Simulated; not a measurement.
# Cr4Sr, PBE0: a self-consistent calculation at fixed positions

Program: an electronic-structure code (development build), plane waves with its own PAW datasets. The cell is a known structure type with other elements put in, at an estimated volume. It was generated, and needn't be a real material.

## Input

Lengths are in Å, energies in eV and positions fractional. Keys for the starting density, mixing and convergence are left out.

```yaml
crystal:
  lattice:
    - [0.0, 4.275728, 0.0]
    - [4.275728, 0.0, 0.0]
    - [2.137864, 2.137864, -5.33388]
  atoms:
    - { symbol: Cr, position: [0.75, 0.25, 0.5], spin: 3.0 }
    - { symbol: Cr, position: [0.25, 0.75, 0.5], spin: -3.0 }
    - { symbol: Cr, position: [0.39572, 0.39572, 0.20856], spin: 3.0 }
    - { symbol: Cr, position: [0.60428, 0.60428, 0.79144], spin: -3.0 }
    - { symbol: Sr, position: [0.0, 0.0, 0.0] }
kpoints:
  mp_grid: { grid: [3, 3, 2], shift: [0, 0, 0] }
magnetization:
  spin_polarized: true
scf:
  occupations: { method: cold, width: 0.2542 }
hamiltonian:
  pseudopotentials: { kind: paw }
  xc: pbe0
basis:
  ecutwfc: 420
```

## Result

The hybrid ran on the mesh above. Its density was then corrected to a 5×5×4 mesh, by adding the change that a PBE run showed between the two meshes.

- Free energy: -17050.9937 eV per cell, -3410.1987 eV per atom (its zero depends on the PAW datasets)
- Energy extrapolated to zero smearing: -17050.9980 eV per cell
- Valence electrons: 66
- k-points at the start of the run: 10
- Spin: collinear
- Total spin moment of the cell: about -0.1 μB

Electrons near each atom are the smooth valence density's integral over a sphere (radii in Å: Cr 1.40, Sr 1.40). The spheres may overlap, only waves up to 11 Å⁻¹ are summed, and the values aren't ionic charges. The spin moments are the program's own, from other spheres that don't overlap.

| Atom | Electrons | Spin moment, μB |
|---|---|---|
| Cr 1 | 13.18 | 3.82 |
| Cr 2 | 13.18 | -3.83 |
| Cr 3 | 13.45 | 3.29 |
| Cr 4 | 13.45 | -3.30 |
| Sr 5 | 8.14 | 0.00 |

Long-wave Fourier components of the smooth valence density, as its integral over the cell times exp(-iG·r), in electrons:

| h k l | d, Å | Re | Im |
|---|---|---|---|
| 0 0 1 | 5.334 | -10.5 | 0.00 |
| 0 1 0 | 3.969 | -11.2 | 0.00 |
| 0 1 1 | 3.969 | -11.2 | 0.00 |
| 1 0 0 | 3.969 | -11.3 | 0.00 |
| 1 0 1 | 3.969 | -11.3 | 0.00 |
| 1 1 1 | 3.023 | 4.79 | 0.00 |
| 1 -1 0 | 3.023 | 4.75 | 0.00 |
| 0 1 2 | 2.734 | 10.7 | 0.00 |
| 0 1 -1 | 2.734 | 10.7 | 0.00 |
| 1 0 2 | 2.734 | 10.9 | -0.01 |
| 1 0 -1 | 2.734 | 10.9 | 0.00 |
| 0 0 2 | 2.667 | 6.43 | 0.00 |
| 1 1 0 | 2.630 | 25.4 | 0.00 |
| 1 1 2 | 2.630 | 25.4 | 0.00 |

This state isn't known to be the ground state.
